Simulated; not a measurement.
# Os4Te8, a composed functional: a self-consistent calculation at fixed positions

Program: an electronic-structure code (development build), plane waves with its own PAW datasets. The cell matches entry 5910143 of the Crystallography Open Database, at 1.000 times its volume per atom.

## Input

Lengths are in Å, energies in eV and positions fractional. Keys for the starting density, mixing and convergence are left out.

```yaml
crystal:
  lattice:
    - [6.36048497, 0.0, 0.0]
    - [0.0, 6.36048497, 0.0]
    - [0.0, 0.0, 6.36048497]
  atoms:
    - { symbol: Os, position: [0.0, 0.0, 0.0] }
    - { symbol: Os, position: [0.5, 0.0, 0.5] }
    - { symbol: Os, position: [0.5, 0.5, 0.0] }
    - { symbol: Os, position: [0.0, 0.5, 0.5] }
    - { symbol: Te, position: [0.384, 0.384, 0.384] }
    - { symbol: Te, position: [0.116, 0.616, 0.884] }
    - { symbol: Te, position: [0.884, 0.116, 0.616] }
    - { symbol: Te, position: [0.616, 0.884, 0.116] }
    - { symbol: Te, position: [0.616, 0.616, 0.616] }
    - { symbol: Te, position: [0.884, 0.384, 0.116] }
    - { symbol: Te, position: [0.116, 0.884, 0.384] }
    - { symbol: Te, position: [0.384, 0.116, 0.884] }
kpoints:
  mp_grid: { grid: [3, 3, 3], shift: [0.5, 0.5, 0.5] }
magnetization:
  spin_polarized: false
scf:
  occupations: { method: gaussian, width: 0.0627 }
  lower_state_search: "off"
hamiltonian:
  pseudopotentials: { kind: paw }
  xc: { exchange: r2scan, correlation: pbe }
basis:
  ecutwfc: 500
```

## Result

- Free energy: -101538.4338 eV per cell, -8461.5361 eV per atom (its zero depends on the PAW datasets)
- Energy extrapolated to zero smearing: -101538.4338 eV per cell
- Valence electrons: 192
- k-points at the start of the run: 4
- Spin: not polarised

Electrons near each atom are the smooth valence density's integral over a sphere (radii in Å: Os 1.40, Te 1.40). The spheres may overlap, only waves up to 11 Å⁻¹ are summed, and the values aren't ionic charges.

| Atom | Electrons |
|---|---|
| Os 1 | 15.04 |
| Os 2 | 15.04 |
| Os 3 | 15.04 |
| Os 4 | 15.04 |
| Te 5 | 14.37 |
| Te 6 | 14.37 |
| Te 7 | 14.37 |
| Te 8 | 14.37 |
| Te 9 | 14.37 |
| Te 10 | 14.37 |
| Te 11 | 14.37 |
| Te 12 | 14.37 |

Long-wave Fourier components of the smooth valence density, as its integral over the cell times exp(-iG·r), in electrons:

| h k l | d, Å | Re | Im |
|---|---|---|---|
| 1 1 1 | 3.672 | 7.61 | 0.00 |
| 1 1 -1 | 3.672 | 7.61 | 0.00 |
| 1 -1 1 | 3.672 | 7.61 | 0.00 |
| 1 -1 -1 | 3.672 | 7.61 | 0.00 |
| 0 0 2 | 3.180 | 47.8 | 0.00 |
| 0 2 0 | 3.180 | 47.8 | 0.00 |
| 2 0 0 | 3.180 | 47.8 | 0.00 |
| 0 2 1 | 2.845 | 47.1 | 0.00 |
| 0 2 -1 | 2.845 | -47.1 | 0.00 |
| 1 0 2 | 2.845 | 47.1 | 0.00 |
| 1 0 -2 | 2.845 | -47.1 | 0.00 |
| 2 1 0 | 2.845 | 47.1 | 0.00 |
| 2 -1 0 | 2.845 | -47.1 | 0.00 |
| 1 1 2 | 2.597 | -32.3 | 0.00 |

This state isn't known to be the ground state.
